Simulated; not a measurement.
# O2AgAu, r2SCAN: a self-consistent calculation at fixed positions

Program: an electronic-structure code (development build), plane waves with its own PAW datasets. The cell is a known structure type with other elements put in, then strained and with its atoms displaced. It was generated, and needn't be a real material.

## Input

Lengths are in Å, energies in eV and positions fractional. Keys for the starting density, mixing and convergence are left out.

```yaml
crystal:
  lattice:
    - [-0.025664, 2.943413, 2.843728]
    - [2.955003, -0.049994, 2.868058]
    - [2.840386, 2.853126, 0.064623]
  atoms:
    - { symbol: O, position: [0.258697, 0.235511, 0.237383] }
    - { symbol: O, position: [0.74687, 0.736402, 0.745749] }
    - { symbol: Ag, position: [0.015029, 0.98406, 0.044253] }
    - { symbol: Au, position: [0.508138, 0.50881, 0.508194] }
kpoints:
  mp_grid: { grid: [5, 5, 6], shift: [0.5, 0.0, 0.5] }
magnetization:
  spin_polarized: false
scf:
  occupations: { method: fermi_dirac, width: 0.0406 }
  lower_state_search: "off"
hamiltonian:
  pseudopotentials: { kind: paw }
  xc: r2scan
basis:
  ecutwfc: 500
```

## Result

- Free energy: -21897.3594 eV per cell, -5474.3398 eV per atom (its zero depends on the PAW datasets)
- Energy extrapolated to zero smearing: -21897.3478 eV per cell
- Valence electrons: 50
- k-points at the start of the run: 75
- Spin: not polarised

Electrons near each atom are the smooth valence density's integral over a sphere (radii in Å: O 0.95, Ag 1.40, Au 1.40). The spheres may overlap, only waves up to 11 Å⁻¹ are summed, and the values aren't ionic charges.

| Atom | Electrons |
|---|---|
| O 1 | 5.45 |
| O 2 | 5.46 |
| Ag 3 | 18.01 |
| Au 4 | 17.64 |

Long-wave Fourier components of the smooth valence density, as its integral over the cell times exp(-iG·r), in electrons:

| h k l | d, Å | Re | Im |
|---|---|---|---|
| 0 1 0 | 3.401 | 0.78 | 2.08 |
| 1 0 0 | 3.363 | 0.43 | -0.62 |
| 1 1 1 | 3.328 | 0.56 | -1.64 |
| 0 0 1 | 3.228 | 0.59 | -2.99 |
| 1 0 1 | 2.921 | 14.2 | -5.96 |
| 0 1 1 | 2.907 | 14.9 | -4.59 |
| 1 1 0 | 2.822 | 14.6 | -1.69 |
| 1 -1 0 | 2.112 | 22.9 | -2.38 |
| 1 2 1 | 2.058 | 21.9 | -1.81 |
| 2 1 1 | 2.045 | 21.4 | -4.02 |
| 0 1 -1 | 2.014 | 21.1 | 3.33 |
| 1 1 2 | 2.012 | 20.2 | -4.94 |
| 1 0 -1 | 1.994 | 21.2 | 1.13 |
| 0 2 1 | 1.786 | 1.24 | 0.38 |

This state isn't known to be the ground state.
